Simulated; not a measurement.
# Co6Sn3La2, r2SCAN: a self-consistent calculation at fixed positions

Program: an electronic-structure code (development build), plane waves with its own PAW datasets. The cell is disordered. It was generated, and needn't be a real material.

## Input

Lengths are in Å, energies in eV and positions fractional. Keys for the starting density, mixing and convergence are left out.

```yaml
crystal:
  lattice:
    - [5.467731, 0.1924, -0.345364]
    - [0.240795, 5.972217, 1.120115]
    - [-0.245831, 0.038334, 7.172005]
  atoms:
    - { symbol: Co, position: [0.867588, 0.942536, 0.785946] }
    - { symbol: Co, position: [0.002822, 0.177589, 0.361609] }
    - { symbol: Co, position: [0.734587, 0.902266, 0.114978] }
    - { symbol: Sn, position: [0.006871, 0.221216, 0.99912] }
    - { symbol: Sn, position: [0.338946, 0.859581, 0.817678] }
    - { symbol: Sn, position: [0.283927, 0.515111, 0.18803] }
    - { symbol: La, position: [0.517271, 0.058174, 0.431422] }
    - { symbol: La, position: [0.788732, 0.503401, 0.576296] }
    - { symbol: Co, position: [0.462872, 0.247048, 0.950735] }
    - { symbol: Co, position: [0.711238, 0.575294, 0.963425] }
    - { symbol: Co, position: [0.265654, 0.646888, 0.511823] }
kpoints:
  mp_grid: { grid: [4, 3, 3], shift: [0.5, 0.0, 0.5] }
magnetization:
  spin_polarized: false
scf:
  occupations: { method: methfessel_paxton, width: 0.0216 }
  lower_state_search: "off"
hamiltonian:
  pseudopotentials: { kind: paw }
  xc: r2scan
basis:
  ecutwfc: 500
```

## Result

- Free energy: -61426.6327 eV per cell, -5584.2393 eV per atom (its zero depends on the PAW datasets)
- Energy extrapolated to zero smearing: -61426.6326 eV per cell
- Valence electrons: 166
- k-points at the start of the run: 18
- Spin: not polarised

Electrons near each atom are the smooth valence density's integral over a sphere (radii in Å: Co 1.39, Sn 1.40, La 1.40). The spheres may overlap, only waves up to 11 Å⁻¹ are summed, and the values aren't ionic charges.

| Atom | Electrons |
|---|---|
| Co 1 | 16.53 |
| Co 2 | 16.44 |
| Co 3 | 16.47 |
| Sn 4 | 12.51 |
| Sn 5 | 12.31 |
| Sn 6 | 12.27 |
| La 7 | 8.34 |
| La 8 | 8.25 |
| Co 9 | 16.46 |
| Co 10 | 16.62 |
| Co 11 | 16.44 |

Long-wave Fourier components of the smooth valence density, as its integral over the cell times exp(-iG·r), in electrons:

| h k l | d, Å | Re | Im |
|---|---|---|---|
| 0 0 1 | 7.005 | 26.5 | 2.79 |
| 0 1 0 | 5.952 | 8.60 | 0.28 |
| 1 0 0 | 5.438 | 1.25 | 9.22 |
| 0 1 1 | 5.048 | -10.4 | -0.65 |
| 1 0 -1 | 4.546 | -5.49 | 29.9 |
| 1 1 0 | 4.190 | 8.19 | 5.43 |
| 0 1 -1 | 4.153 | 19.7 | -14.7 |
| 1 0 1 | 4.082 | -18.1 | 18.9 |
| 1 -1 0 | 3.859 | 14.7 | 27.4 |
| 1 -1 -1 | 3.718 | 1.34 | -8.69 |
| 1 1 1 | 3.682 | -14.9 | 10.9 |
| 1 1 -1 | 3.516 | -21.3 | -2.88 |
| 0 0 2 | 3.502 | 26.5 | 18.0 |
| 0 1 2 | 3.315 | -4.02 | 2.95 |

This state isn't known to be the ground state.
